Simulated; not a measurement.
# Te6Nb3, r2SCAN: a self-consistent calculation at fixed positions

Program: an electronic-structure code (development build), plane waves with its own PAW datasets. The cell matches entry 2310357 of the Crystallography Open Database, at 0.971 times its volume per atom.

## Input

Lengths are in Å, energies in eV and positions fractional. Keys for the starting density, mixing and convergence are left out.

```yaml
crystal:
  lattice:
    - [9.60108646, 1.80336033, 0.0]
    - [9.60108646, -1.80336033, 0.0]
    - [6.51660746, 0.0, -6.612856]
  atoms:
    - { symbol: Te, position: [0.297, 0.297, 0.7852] }
    - { symbol: Te, position: [0.703, 0.703, 0.2148] }
    - { symbol: Te, position: [0.9961, 0.9961, 0.698] }
    - { symbol: Te, position: [0.0039, 0.0039, 0.302] }
    - { symbol: Te, position: [0.6497, 0.6497, 0.7102] }
    - { symbol: Te, position: [0.3503, 0.3503, 0.2898] }
    - { symbol: Nb, position: [0.6397, 0.6397, 0.0118] }
    - { symbol: Nb, position: [0.3603, 0.3603, 0.9882] }
    - { symbol: Nb, position: [0.0, 0.0, 0.0] }
kpoints:
  mp_grid: { grid: [5, 5, 3], shift: [0.0, 0.0, 0.5] }
magnetization:
  spin_polarized: false
scf:
  occupations: { method: fermi_dirac }
  lower_state_search: "off"
hamiltonian:
  pseudopotentials: { kind: paw }
  xc: r2scan
basis:
  ecutwfc: 500
```

## Result

- Free energy: -55664.5356 eV per cell, -6184.9484 eV per atom (its zero depends on the PAW datasets)
- Energy extrapolated to zero smearing: -55664.4829 eV per cell
- Valence electrons: 135
- k-points at the start of the run: 24
- Spin: not polarised

Electrons near each atom are the smooth valence density's integral over a sphere (radii in Å: Te 1.40, Nb 1.40). The spheres may overlap, only waves up to 11 Å⁻¹ are summed, and the values aren't ionic charges.

| Atom | Electrons |
|---|---|
| Te 1 | 14.19 |
| Te 2 | 14.19 |
| Te 3 | 14.23 |
| Te 4 | 14.23 |
| Te 5 | 14.25 |
| Te 6 | 14.25 |
| Nb 7 | 11.38 |
| Nb 8 | 11.38 |
| Nb 9 | 11.32 |

Long-wave Fourier components of the smooth valence density, as its integral over the cell times exp(-iG·r), in electrons:

| h k l | d, Å | Re | Im |
|---|---|---|---|
| 1 1 1 | 8.701 | 2.99 | 0.00 |
| 1 1 0 | 6.839 | 3.22 | 0.00 |
| 0 0 1 | 6.613 | 23.5 | 0.00 |
| 2 2 1 | 4.647 | -2.46 | 0.00 |
| 1 1 2 | 4.438 | -7.44 | 0.00 |
| 2 2 2 | 4.351 | 0.70 | 0.00 |
| 1 1 -1 | 3.644 | -10.2 | 0.00 |
| 0 1 0 | 3.487 | 0.31 | 0.00 |
| 1 0 0 | 3.487 | 0.31 | 0.00 |
| 2 2 0 | 3.419 | 5.00 | 0.00 |
| 0 1 1 | 3.341 | -3.49 | 0.00 |
| 1 0 1 | 3.341 | -3.49 | 0.00 |
| 0 0 2 | 3.306 | -30.3 | 0.00 |
| 3 3 2 | 3.200 | -17.4 | 0.00 |

This state isn't known to be the ground state.
